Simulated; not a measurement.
# Br8Sc2Cu4Ga2, PBEsol: a self-consistent calculation at fixed positions

Program: an electronic-structure code (development build), plane waves with its own PAW datasets. The cell is a stack of two films. It was generated, and needn't be a real material.

## Input

Lengths are in Å, energies in eV and positions fractional. Keys for the starting density, mixing and convergence are left out.

```yaml
crystal:
  lattice:
    - [4.167935, 0.067223, 0.041587]
    - [1.868474, 3.833467, 0.041084]
    - [0.246277, 0.151994, 25.184573]
  atoms:
    - { symbol: Br, position: [0.891412, 0.223171, 0.045181] }
    - { symbol: Br, position: [0.902803, 0.241963, 0.384725] }
    - { symbol: Br, position: [0.100639, 0.016812, 0.216702] }
    - { symbol: Br, position: [0.114877, 0.994681, 0.550337] }
    - { symbol: Br, position: [0.634241, 0.511645, 0.123072] }
    - { symbol: Br, position: [0.62436, 0.511289, 0.45694] }
    - { symbol: Br, position: [0.384465, 0.726123, 0.288036] }
    - { symbol: Br, position: [0.395586, 0.727334, 0.625687] }
    - { symbol: Sc, position: [0.303989, 0.526298, 0.739444] }
    - { symbol: Sc, position: [0.645658, 0.872471, 0.889091] }
    - { symbol: Cu, position: [0.94818, 0.197986, 0.70233], spin: 1.0 }
    - { symbol: Cu, position: [0.298437, 0.522434, 0.850183], spin: 1.0 }
    - { symbol: Cu, position: [0.622671, 0.867027, 0.774422], spin: 1.0 }
    - { symbol: Cu, position: [0.972324, 0.187593, 0.923551], spin: 1.0 }
    - { symbol: Ga, position: [0.984249, 0.194729, 0.814117] }
    - { symbol: Ga, position: [0.297187, 0.524956, 0.961948] }
kpoints:
  mp_grid: { grid: [5, 5, 1], shift: [0.5, 0.5, 0.0] }
magnetization:
  spin_polarized: true
scf:
  occupations: { method: fermi_dirac, width: 0.0419 }
hamiltonian:
  pseudopotentials: { kind: paw }
  xc: pbesol
basis:
  ecutwfc: 420
```

## Result

- Free energy: -59955.1780 eV per cell, -3747.1986 eV per atom (its zero depends on the PAW datasets)
- Energy extrapolated to zero smearing: -59955.1559 eV per cell
- Valence electrons: 180
- k-points at the start of the run: 13
- Spin: collinear, with every site's spin moment under 0.01 μB

Electrons near each atom are the smooth valence density's integral over a sphere (radii in Å: Br 1.40, Sc 1.40, Cu 1.40, Ga 1.40). The spheres may overlap, only waves up to 11 Å⁻¹ are summed, and the values aren't ionic charges.

| Atom | Electrons |
|---|---|
| Br 1 | 6.01 |
| Br 2 | 6.12 |
| Br 3 | 6.10 |
| Br 4 | 6.10 |
| Br 5 | 6.03 |
| Br 6 | 6.12 |
| Br 7 | 6.11 |
| Br 8 | 6.11 |
| Sc 9 | 9.69 |
| Sc 10 | 9.73 |
| Cu 11 | 18.36 |
| Cu 12 | 18.68 |
| Cu 13 | 18.64 |
| Cu 14 | 18.65 |
| Ga 15 | 12.14 |
| Ga 16 | 11.81 |

Long-wave Fourier components of the smooth valence density, as its integral over the cell times exp(-iG·r), in electrons:

| h k l | d, Å | Re | Im |
|---|---|---|---|
| 0 0 1 | 25.180 | 38.5 | 74.0 |
| 0 0 2 | 12.590 | -28.8 | 41.7 |
| 0 0 3 | 8.393 | -13.8 | -1.10 |
| 0 0 4 | 6.295 | 3.98 | 11.3 |
| 0 0 5 | 5.036 | -11.2 | 11.7 |
| 0 0 6 | 4.197 | -17.0 | -0.28 |
| 0 1 0 | 3.803 | -2.82 | -16.8 |
| 0 1 1 | 3.767 | 0.10 | -4.93 |
| 0 1 -1 | 3.754 | -17.2 | -11.6 |
| 1 0 0 | 3.717 | 15.5 | -5.37 |
| 1 0 1 | 3.684 | 6.90 | 1.77 |
| 1 0 -1 | 3.671 | 2.41 | -13.7 |
| 0 1 2 | 3.652 | -8.81 | -13.8 |
| 0 1 -2 | 3.629 | -14.3 | 1.09 |

This state isn't known to be the ground state.
